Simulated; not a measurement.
# V2Na2N2, PBE: a self-consistent calculation at fixed positions

Program: an electronic-structure code (development build), plane waves with its own PAW datasets. The cell is a known structure type with other elements put in, at an estimated volume. It was generated, and needn't be a real material.

## Input

Lengths are in Å, energies in eV and positions fractional. Keys for the starting density, mixing and convergence are left out.

```yaml
crystal:
  lattice:
    - [1.520572, 2.633705, 0.0]
    - [-1.520572, 2.633705, 0.0]
    - [0.0, 0.0, 9.945308]
  atoms:
    - { symbol: V, position: [0.0, 0.0, 4.0e-05], spin: 2, spin_axis: [0.22361, 0.3873, 0.89443] }
    - { symbol: V, position: [0.0, 0.0, 0.50004], spin: 2, spin_axis: [0.22361, 0.3873, -0.89443] }
    - { symbol: Na, position: [0.3333, 0.3334, 0.2466] }
    - { symbol: Na, position: [0.6666, 0.6667, 0.7466] }
    - { symbol: "N", position: [0.6667, 0.6666, 0.098] }
    - { symbol: "N", position: [0.3334, 0.3333, 0.598] }
kpoints:
  mp_grid: { grid: [7, 7, 2], shift: [0.0, 0.0, 0.0] }
magnetization:
  noncollinear: true
  spin_orbit: false
scf:
  occupations: { method: fermi_dirac, width: 0.0235 }
hamiltonian:
  pseudopotentials: { kind: paw }
  xc: pbe
basis:
  ecutwfc: 420
```

## Result

- Free energy: -9566.3267 eV per cell, -1594.3878 eV per atom (its zero depends on the PAW datasets)
- Energy extrapolated to zero smearing: -9566.3246 eV per cell
- Valence electrons: 54
- k-points at the start of the run: 32
- Spin: spinor wavefunctions
- Total spin moment of the cell: about (0.0, 0.0, 0.0) μB

Electrons near each atom are the smooth valence density's integral over a sphere (radii in Å: V 1.40, Na 1.40, N 1.02). The spheres may overlap, only waves up to 11 Å⁻¹ are summed, and the values aren't ionic charges. The spin moments are the program's own, under a smooth weight round each atom that overlaps its neighbours', so an atom can show some of a neighbour's spin and they needn't add up to the total.

| Atom | Electrons | Spin moment (x, y, z), μB |
|---|---|---|
| V 1 | 12.46 | 0.01, 0.01, 0.81 |
| V 2 | 12.46 | 0.01, 0.01, -0.81 |
| Na 3 | 8.65 | 0.00, 0.00, -0.01 |
| Na 4 | 8.65 | 0.00, 0.00, 0.01 |
| N 5 | 4.89 | 0.00, 0.00, 0.08 |
| N 6 | 4.89 | 0.00, 0.00, -0.08 |

Long-wave Fourier components of the smooth valence density, as its integral over the cell times exp(-iG·r), in electrons:

| h k l | d, Å | Re | Im |
|---|---|---|---|
| 0 0 2 | 4.973 | 8.81 | -8.95 |
| 0 1 0 | 2.634 | 5.53 | 0.00 |
| 1 0 0 | 2.634 | 5.53 | 0.00 |
| 1 1 0 | 2.634 | 5.54 | 0.00 |
| 0 1 1 | 2.546 | -7.74 | 3.87 |
| 0 1 -1 | 2.546 | 7.74 | 3.86 |
| 1 0 1 | 2.546 | -7.74 | 3.86 |
| 1 0 -1 | 2.546 | 7.74 | 3.87 |
| 1 1 1 | 2.546 | 7.74 | -3.86 |
| 1 1 -1 | 2.546 | -7.74 | -3.86 |
| 0 0 4 | 2.486 | 21.8 | -2.54 |
| 0 1 2 | 2.327 | 18.4 | 2.62 |
| 0 1 -2 | 2.327 | 18.4 | -2.62 |
| 1 0 2 | 2.327 | 18.4 | 2.62 |

This state isn't known to be the ground state.
